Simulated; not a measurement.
# F6CdPtK4, a composed functional: a self-consistent calculation at fixed positions

Program: an electronic-structure code (development build), plane waves with its own PAW datasets. The cell is a stack of two films. It was generated, and needn't be a real material.

## Input

Lengths are in Å, energies in eV and positions fractional. Keys for the starting density, mixing and convergence are left out.

```yaml
crystal:
  lattice:
    - [4.378918, 0.03792, 0.046323]
    - [-1.855754, 3.96685, -0.02101]
    - [0.163446, -0.004006, 15.689923]
  atoms:
    - { symbol: F, position: [0.142684, 0.298862, 0.186057] }
    - { symbol: F, position: [0.836857, 0.581228, 0.181805] }
    - { symbol: F, position: [0.535744, 0.969535, 0.185866] }
    - { symbol: F, position: [0.520837, 0.272108, 0.366152] }
    - { symbol: F, position: [0.852802, 0.973103, 0.366853] }
    - { symbol: F, position: [0.146326, 0.60385, 0.369242] }
    - { symbol: Cd, position: [0.502333, 0.600436, 0.059621] }
    - { symbol: Pt, position: [0.822525, 0.270466, 0.276333] }
    - { symbol: K, position: [0.026275, 0.751115, 0.504686] }
    - { symbol: K, position: [0.537774, 0.264781, 0.64027] }
    - { symbol: K, position: [0.035198, 0.755758, 0.771099] }
    - { symbol: K, position: [0.539882, 0.269737, 0.905549] }
kpoints:
  mp_grid: { grid: [5, 5, 2], shift: [0.0, 0.5, 0.5] }
magnetization:
  spin_polarized: false
scf:
  occupations: { method: fermi_dirac, width: 0.0779 }
  lower_state_search: "off"
hamiltonian:
  pseudopotentials: { kind: paw }
  xc: { exchange: r2scan, correlation: pbe }
basis:
  ecutwfc: 500
```

## Result

- Free energy: -31824.1476 eV per cell, -2652.0123 eV per atom (its zero depends on the PAW datasets)
- Energy extrapolated to zero smearing: -31824.1044 eV per cell
- Valence electrons: 116
- k-points at the start of the run: 25
- Spin: not polarised

Electrons near each atom are the smooth valence density's integral over a sphere (radii in Å: F 0.96, Cd 1.40, Pt 1.40, K 1.40). The spheres may overlap, only waves up to 11 Å⁻¹ are summed, and the values aren't ionic charges.

| Atom | Electrons |
|---|---|
| F 1 | 6.74 |
| F 2 | 6.71 |
| F 3 | 6.69 |
| F 4 | 6.74 |
| F 5 | 6.72 |
| F 6 | 6.68 |
| Cd 7 | 18.49 |
| Pt 8 | 17.13 |
| K 9 | 7.88 |
| K 10 | 7.88 |
| K 11 | 7.89 |
| K 12 | 7.89 |

Long-wave Fourier components of the smooth valence density, as its integral over the cell times exp(-iG·r), in electrons:

| h k l | d, Å | Re | Im |
|---|---|---|---|
| 0 0 1 | 15.687 | 3.81 | -38.9 |
| 0 0 2 | 7.844 | -16.2 | -0.66 |
| 0 0 3 | 5.229 | 7.10 | -3.72 |
| 0 1 0 | 3.983 | -16.2 | -6.26 |
| 1 0 0 | 3.982 | -7.46 | 15.0 |
| 0 0 4 | 3.922 | -6.85 | -5.35 |
| 1 0 1 | 3.877 | -9.41 | -3.68 |
| 0 1 -1 | 3.861 | -2.60 | -1.83 |
| 0 1 1 | 3.860 | -22.2 | 10.6 |
| 1 0 -1 | 3.842 | -35.1 | 3.40 |
| 1 -1 0 | 3.684 | -6.50 | -9.00 |
| 1 -1 1 | 3.601 | 35.2 | 19.7 |
| 1 0 2 | 3.578 | -19.6 | 2.77 |
| 1 -1 -1 | 3.572 | -7.08 | 4.03 |

This state isn't known to be the ground state.
